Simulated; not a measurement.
# Au2Lu2, a composed functional: a self-consistent calculation at fixed positions

Program: an electronic-structure code (development build), plane waves with its own PAW datasets. The cell is disordered. It was generated, and needn't be a real material.

## Input

Lengths are in Å, energies in eV and positions fractional. Keys for the starting density, mixing and convergence are left out.

```yaml
crystal:
  lattice:
    - [4.155727, 0.408744, -0.21043]
    - [-0.849603, 5.037596, -0.294845]
    - [0.205882, -0.613697, 4.359546]
  atoms:
    - { symbol: Au, position: [0.172266, 0.33182, 0.886307] }
    - { symbol: Au, position: [0.22838, 0.787776, 0.255015] }
    - { symbol: Lu, position: [0.65341, 0.735818, 0.747789] }
    - { symbol: Lu, position: [0.763419, 0.176759, 0.346458] }
kpoints:
  mp_grid: { grid: [4, 4, 4], shift: [0.5, 0.0, 0.0] }
magnetization:
  spin_polarized: false
scf:
  occupations: { method: gaussian, width: 0.0221 }
  lower_state_search: "off"
hamiltonian:
  pseudopotentials: { kind: paw }
  xc: { exchange: b88, correlation: pbe }
basis:
  ecutwfc: 420
```

## Result

- Free energy: -55916.7788 eV per cell, -13979.1947 eV per atom (its zero depends on the PAW datasets)
- Energy extrapolated to zero smearing: -55916.7786 eV per cell
- Valence electrons: 88
- k-points at the start of the run: 32
- Spin: not polarised

Electrons near each atom are the smooth valence density's integral over a sphere (radii in Å: Au 1.40, Lu 1.40). The spheres may overlap, only waves up to 11 Å⁻¹ are summed, and the values aren't ionic charges.

| Atom | Electrons |
|---|---|
| Au 1 | 17.94 |
| Au 2 | 18.02 |
| Lu 3 | 22.90 |
| Lu 4 | 22.96 |

Long-wave Fourier components of the smooth valence density, as its integral over the cell times exp(-iG·r), in electrons:

| h k l | d, Å | Re | Im |
|---|---|---|---|
| 0 1 0 | 4.999 | 3.54 | 3.70 |
| 0 0 1 | 4.315 | -1.06 | -1.51 |
| 1 0 0 | 4.170 | -0.89 | 9.00 |
| 0 1 -1 | 3.655 | 1.90 | 16.3 |
| 1 -1 0 | 3.320 | -4.76 | 24.5 |
| 1 1 0 | 3.096 | 2.78 | -5.82 |
| 1 0 -1 | 3.046 | 8.34 | -8.51 |
| 0 1 1 | 2.980 | -20.3 | -13.9 |
| 1 0 1 | 2.953 | -1.40 | -25.9 |
| 1 -1 1 | 2.784 | 1.43 | 41.8 |
| 1 1 -1 | 2.714 | -30.6 | 39.1 |
| 1 -1 -1 | 2.501 | 21.3 | -34.6 |
| 0 2 0 | 2.500 | -37.7 | -2.10 |
| 0 2 -1 | 2.383 | 9.94 | 14.6 |

This state isn't known to be the ground state.
